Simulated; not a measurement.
# Ge6Lu6Ir4, r2SCAN: a self-consistent calculation at fixed positions

Program: an electronic-structure code (development build), plane waves with its own PAW datasets. The cell matches entry 1537054 of the Crystallography Open Database, at 0.971 times its volume per atom.

## Input

Lengths are in Å, energies in eV and positions fractional. Keys for the starting density, mixing and convergence are left out.

```yaml
crystal:
  lattice:
    - [2.11190184, 5.04628175, 0.0]
    - [2.11190184, -5.04628175, 0.0]
    - [0.0, 0.0, -13.853878]
  atoms:
    - { symbol: Ge, position: [0.848, 0.152, 0.75] }
    - { symbol: Ge, position: [0.152, 0.848, 0.25] }
    - { symbol: Lu, position: [0.41515, 0.58485, 0.88946] }
    - { symbol: Lu, position: [0.58485, 0.41515, 0.38946] }
    - { symbol: Lu, position: [0.58485, 0.41515, 0.11054] }
    - { symbol: Lu, position: [0.41515, 0.58485, 0.61054] }
    - { symbol: Ir, position: [0.70089, 0.29911, 0.898] }
    - { symbol: Ir, position: [0.29911, 0.70089, 0.398] }
    - { symbol: Ir, position: [0.29911, 0.70089, 0.102] }
    - { symbol: Ir, position: [0.70089, 0.29911, 0.602] }
    - { symbol: Ge, position: [0.122, 0.878, 0.96474] }
    - { symbol: Ge, position: [0.878, 0.122, 0.46474] }
    - { symbol: Ge, position: [0.878, 0.122, 0.03526] }
    - { symbol: Ge, position: [0.122, 0.878, 0.53526] }
    - { symbol: Lu, position: [0.14125, 0.85875, 0.75] }
    - { symbol: Lu, position: [0.85875, 0.14125, 0.25] }
kpoints:
  mp_grid: { grid: [5, 5, 2], shift: [0.0, 0.0, 0.0] }
magnetization:
  spin_polarized: false
scf:
  occupations: { method: fermi_dirac, width: 0.0688 }
  lower_state_search: "off"
hamiltonian:
  pseudopotentials: { kind: paw }
  xc: r2scan
basis:
  ecutwfc: 500
```

## Result

- Free energy: -162090.3033 eV per cell, -10130.6440 eV per atom (its zero depends on the PAW datasets)
- Energy extrapolated to zero smearing: -162090.2626 eV per cell
- Valence electrons: 302
- k-points at the start of the run: 18
- Spin: not polarised

Electrons near each atom are the smooth valence density's integral over a sphere (radii in Å: Ge 1.40, Lu 1.40, Ir 1.40). The spheres may overlap, only waves up to 11 Å⁻¹ are summed, and the values aren't ionic charges.

| Atom | Electrons |
|---|---|
| Ge 1 | 13.33 |
| Ge 2 | 13.33 |
| Lu 3 | 22.94 |
| Lu 4 | 22.94 |
| Lu 5 | 22.94 |
| Lu 6 | 22.94 |
| Ir 7 | 16.31 |
| Ir 8 | 16.31 |
| Ir 9 | 16.31 |
| Ir 10 | 16.31 |
| Ge 11 | 13.41 |
| Ge 12 | 13.41 |
| Ge 13 | 13.41 |
| Ge 14 | 13.41 |
| Lu 15 | 22.88 |
| Lu 16 | 22.88 |

Long-wave Fourier components of the smooth valence density, as its integral over the cell times exp(-iG·r), in electrons:

| h k l | d, Å | Re | Im |
|---|---|---|---|
| 0 0 2 | 6.927 | 8.86 | 0.00 |
| 1 -1 0 | 5.046 | -19.3 | 0.00 |
| 1 -1 1 | 4.742 | 1.03 | 0.00 |
| 1 -1 -1 | 4.742 | -1.03 | 0.00 |
| 1 -1 2 | 4.079 | 12.4 | 0.00 |
| 1 -1 -2 | 4.079 | 12.4 | 0.00 |
| 0 1 0 | 3.896 | -13.3 | 0.00 |
| 1 0 0 | 3.896 | -13.3 | 0.00 |
| 0 1 1 | 3.751 | -16.3 | 0.00 |
| 0 1 -1 | 3.751 | 16.3 | 0.00 |
| 1 0 1 | 3.751 | 16.3 | 0.00 |
| 1 0 -1 | 3.751 | -16.3 | 0.00 |
| 0 0 4 | 3.463 | -22.9 | 0.00 |
| 1 -1 3 | 3.407 | -22.5 | 0.00 |

This state isn't known to be the ground state.
